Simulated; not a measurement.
# LiFeO2, a composed functional: a self-consistent calculation at fixed positions

Program: an electronic-structure code (development build), plane waves with its own PAW datasets. The cell is a known structure type with other elements put in, at an estimated volume. It was generated, and needn't be a real material.

## Input

Lengths are in Å, energies in eV and positions fractional. Keys for the starting density, mixing and convergence are left out.

```yaml
crystal:
  lattice:
    - [1.41318, 2.447696, 0.0]
    - [-1.41318, 2.447696, 0.0]
    - [0.0, -1.631797, 4.701874]
  atoms:
    - { symbol: Li, position: [0.5, 0.5, 0.5] }
    - { symbol: Fe, position: [0.0, 0.0, 0.0] }
    - { symbol: O, position: [0.2592, 0.2592, 0.7776] }
    - { symbol: O, position: [0.7408, 0.7408, 0.2224] }
kpoints:
  mp_grid: { grid: [7, 7, 4], shift: [0.5, 0.5, 0.0] }
magnetization:
  spin_polarized: false
scf:
  occupations: { method: fermi_dirac }
  lower_state_search: "off"
hamiltonian:
  pseudopotentials: { kind: paw }
  xc: { exchange: r2scan, correlation: pbe }
basis:
  ecutwfc: 500
```

## Result

- Free energy: -5829.4207 eV per cell, -1457.3552 eV per atom (its zero depends on the PAW datasets)
- Energy extrapolated to zero smearing: -5829.3369 eV per cell
- Valence electrons: 31
- k-points at the start of the run: 60
- Spin: not polarised

Electrons near each atom are the smooth valence density's integral over a sphere (radii in Å: Li 1.40, Fe 1.40, O 0.95). The spheres may overlap, only waves up to 11 Å⁻¹ are summed, and the values aren't ionic charges.

| Atom | Electrons |
|---|---|
| Li 1 | 3.44 |
| Fe 2 | 16.84 |
| O 3 | 5.80 |
| O 4 | 5.80 |

Long-wave Fourier components of the smooth valence density, as its integral over the cell times exp(-iG·r), in electrons:

| h k l | d, Å | Re | Im |
|---|---|---|---|
| 0 0 1 | 4.702 | 13.1 | 0.00 |
| 0 1 0 | 2.412 | 7.77 | 0.00 |
| 1 0 0 | 2.412 | 7.77 | 0.00 |
| 1 1 -1 | 2.412 | 7.77 | 0.00 |
| 0 0 2 | 2.351 | 4.36 | 0.00 |
| 1 1 0 | 2.312 | 3.96 | 0.00 |
| 0 1 -1 | 2.312 | 3.96 | 0.00 |
| 1 0 -1 | 2.312 | 3.96 | 0.00 |
| 0 1 1 | 2.011 | 15.9 | 0.00 |
| 1 1 -2 | 2.011 | 15.9 | 0.00 |
| 1 0 1 | 2.011 | 15.9 | 0.00 |
| 0 1 -2 | 1.849 | 4.84 | 0.00 |
| 1 1 1 | 1.849 | 4.84 | 0.00 |
| 1 0 -2 | 1.849 | 4.84 | 0.00 |

This state isn't known to be the ground state.
